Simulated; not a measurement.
# NiO, r2SCAN +U: a self-consistent calculation at fixed positions

Program: an electronic-structure code (development build), plane waves with its own PAW datasets. The cell is a known structure type with other elements put in, at an estimated volume. It was generated, and needn't be a real material.

## Input

Lengths are in Å, energies in eV and positions fractional. Keys for the starting density, mixing and convergence are left out.

```yaml
crystal:
  lattice:
    - [0.0, 2.08131961, 2.08131961]
    - [2.08131961, 0.0, 2.08131961]
    - [2.08131961, 2.08131961, 0.0]
  atoms:
    - { symbol: Ni, position: [0.0, 0.0, 0.0], spin: 2.0 }
    - { symbol: O, position: [0.5, 0.5, 0.5] }
kpoints:
  mp_grid: { grid: [7, 7, 7], shift: [0.0, 0.0, 0.0] }
magnetization:
  spin_polarized: true
scf:
  occupations: { method: fermi_dirac }
hamiltonian:
  pseudopotentials: { kind: paw }
  xc: r2scan
  hubbard:
    projectors: all-electron-ortho-atomic
    sites: [{ species: Ni, l: d, u_eff: 6.75 }]
basis:
  ecutwfc: 500
```

## Result

- Free energy: -6412.6157 eV per cell, -3206.3078 eV per atom (its zero depends on the PAW datasets)
- Energy extrapolated to zero smearing: -6412.6157 eV per cell
- Valence electrons: 24
- k-points at the start of the run: 20
- Spin: collinear
- Total spin moment of the cell: about 2.0 μB

Electrons near each atom are the smooth valence density's integral over a sphere (radii in Å: Ni 1.38, O 0.95). The spheres may overlap, only waves up to 11 Å⁻¹ are summed, and the values aren't ionic charges. The spin moments are the program's own, from other spheres that don't overlap.

| Atom | Electrons | Spin moment, μB |
|---|---|---|
| Ni 1 | 17.63 | 1.78 |
| O 2 | 5.81 | 0.15 |

Eigenvalues of the Hubbard occupation matrices (spin up; spin down):

- Ni 1 3d: 1.00 1.00 1.00 1.00 1.00; 0.10 0.10 1.00 1.00 1.00

Long-wave Fourier components of the smooth valence density, as its integral over the cell times exp(-iG·r), in electrons:

| h k l | d, Å | Re | Im |
|---|---|---|---|
| 0 0 1 | 2.403 | 8.14 | 0.00 |
| 0 1 0 | 2.403 | 8.14 | 0.00 |
| 1 0 0 | 2.403 | 8.14 | 0.00 |
| 1 1 1 | 2.403 | 8.14 | 0.00 |
| 0 1 1 | 2.081 | 14.0 | 0.00 |
| 1 0 1 | 2.081 | 14.0 | 0.00 |
| 1 1 0 | 2.081 | 14.0 | 0.00 |
| 0 1 -1 | 1.472 | 9.43 | 0.00 |
| 1 0 -1 | 1.472 | 9.43 | 0.00 |
| 1 1 2 | 1.472 | 9.43 | 0.00 |
| 1 2 1 | 1.472 | 9.43 | 0.00 |
| 1 -1 0 | 1.472 | 9.43 | 0.00 |
| 2 1 1 | 1.472 | 9.43 | 0.00 |
| 0 1 2 | 1.255 | 5.00 | 0.00 |

This state isn't known to be the ground state.
